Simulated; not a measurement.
# SrNiTe6, a composed functional: a self-consistent calculation at fixed positions

Program: an electronic-structure code (development build), plane waves with its own PAW datasets. The cell is a known structure type with other elements put in, at an estimated volume. It was generated, and needn't be a real material.

## Input

Lengths are in Å, energies in eV and positions fractional. Keys for the starting density, mixing and convergence are left out.

```yaml
crystal:
  lattice:
    - [4.694429, 2.710333, 2.944696]
    - [-4.694429, 2.710333, 2.944696]
    - [0.0, -5.420665, 2.944696]
  atoms:
    - { symbol: Sr, position: [0.5, 0.5, 0.5] }
    - { symbol: Ni, position: [0.0, 0.0, 0.0] }
    - { symbol: Te, position: [0.276, 0.916, 0.276] }
    - { symbol: Te, position: [0.276, 0.276, 0.916] }
    - { symbol: Te, position: [0.916, 0.276, 0.276] }
    - { symbol: Te, position: [0.724, 0.084, 0.724] }
    - { symbol: Te, position: [0.084, 0.724, 0.724] }
    - { symbol: Te, position: [0.724, 0.724, 0.084] }
kpoints:
  mp_grid: { grid: [3, 3, 3], shift: [0.0, 0.0, 0.0] }
magnetization:
  spin_polarized: false
scf:
  occupations: { method: fermi_dirac }
  lower_state_search: "off"
hamiltonian:
  pseudopotentials: { kind: paw }
  xc: { exchange: r2scan, correlation: pbesol }
basis:
  ecutwfc: 500
```

## Result

- Free energy: -51439.2453 eV per cell, -6429.9057 eV per atom (its zero depends on the PAW datasets)
- Energy extrapolated to zero smearing: -51439.1704 eV per cell
- Valence electrons: 124
- k-points at the start of the run: 6
- Spin: not polarised

Electrons near each atom are the smooth valence density's integral over a sphere (radii in Å: Sr 1.40, Ni 1.38, Te 1.40). The spheres may overlap, only waves up to 11 Å⁻¹ are summed, and the values aren't ionic charges.

| Atom | Electrons |
|---|---|
| Sr 1 | 7.97 |
| Ni 2 | 18.62 |
| Te 3 | 14.08 |
| Te 4 | 14.08 |
| Te 5 | 14.08 |
| Te 6 | 14.08 |
| Te 7 | 14.08 |
| Te 8 | 14.08 |

Long-wave Fourier components of the smooth valence density, as its integral over the cell times exp(-iG·r), in electrons:

| h k l | d, Å | Re | Im |
|---|---|---|---|
| 0 0 1 | 5.983 | 23.6 | 0.00 |
| 0 1 0 | 5.983 | 23.6 | 0.00 |
| 1 0 0 | 5.983 | 23.6 | 0.00 |
| 0 1 -1 | 4.694 | 15.7 | 0.00 |
| 1 0 -1 | 4.694 | 15.7 | 0.00 |
| 1 -1 0 | 4.694 | 15.7 | 0.00 |
| 1 1 0 | 3.881 | 15.6 | 0.00 |
| 0 1 1 | 3.881 | 15.6 | 0.00 |
| 1 0 1 | 3.881 | 15.6 | 0.00 |
| 1 1 -1 | 3.693 | 32.7 | 0.00 |
| 1 -1 1 | 3.693 | 32.7 | 0.00 |
| 1 -1 -1 | 3.693 | 32.7 | 0.00 |
| 0 0 2 | 2.991 | -8.20 | 0.00 |
| 0 2 0 | 2.991 | -8.20 | 0.00 |

This state isn't known to be the ground state.
